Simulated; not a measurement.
# Hg2Pr, PBE: a self-consistent calculation at fixed positions

Program: an electronic-structure code (development build), plane waves with its own PAW datasets. The cell is a known structure type with other elements put in, then strained and with its atoms displaced. It was generated, and needn't be a real material.

## Input

Lengths are in Å, energies in eV and positions fractional. Keys for the starting density, mixing and convergence are left out.

```yaml
crystal:
  lattice:
    - [5.073718, 0.063917, -0.189194]
    - [-2.481506, 4.35747, 0.089753]
    - [-0.129243, -0.003821, 3.394051]
  atoms:
    - { symbol: Hg, position: [0.254758, 0.677033, 0.510877] }
    - { symbol: Hg, position: [0.673085, 0.308696, 0.569033] }
    - { symbol: Pr, position: [0.025759, 0.987313, 0.953595] }
kpoints:
  mp_grid: { grid: [4, 4, 5], shift: [0.0, 0.0, 0.5] }
magnetization:
  spin_polarized: false
scf:
  occupations: { method: fermi_dirac }
  lower_state_search: "off"
hamiltonian:
  pseudopotentials: { kind: paw }
  xc: pbe
basis:
  ecutwfc: 420
```

## Result

- Free energy: -34561.2742 eV per cell, -11520.4247 eV per atom (its zero depends on the PAW datasets)
- Energy extrapolated to zero smearing: -34561.0381 eV per cell
- Valence electrons: 53
- k-points at the start of the run: 42
- Spin: not polarised

Electrons near each atom are the smooth valence density's integral over a sphere (radii in Å: Hg 1.40, Pr 1.40). The spheres may overlap, only waves up to 11 Å⁻¹ are summed, and the values aren't ionic charges.

| Atom | Electrons |
|---|---|
| Hg 1 | 18.77 |
| Hg 2 | 18.71 |
| Pr 3 | 10.51 |

Long-wave Fourier components of the smooth valence density, as its integral over the cell times exp(-iG·r), in electrons:

| h k l | d, Å | Re | Im |
|---|---|---|---|
| 1 0 0 | 4.433 | 0.50 | -3.22 |
| 0 1 0 | 4.388 | -4.32 | 0.11 |
| 1 -1 0 | 4.338 | -16.2 | -6.52 |
| 0 0 1 | 3.387 | -19.9 | 8.60 |
| 1 0 -1 | 2.782 | 13.2 | 2.38 |
| 1 -1 -1 | 2.757 | 18.0 | 3.91 |
| 0 1 -1 | 2.682 | 9.45 | 0.51 |
| 0 1 1 | 2.680 | 16.7 | -0.88 |
| 1 0 1 | 2.609 | 5.99 | 0.56 |
| 1 -1 1 | 2.590 | 23.5 | -1.08 |
| 1 1 0 | 2.561 | 24.8 | 5.31 |
| 2 -1 0 | 2.531 | 19.4 | 5.00 |
| 1 -2 0 | 2.506 | 22.2 | 1.19 |
| 2 0 0 | 2.217 | -10.9 | -7.94 |

This state isn't known to be the ground state.
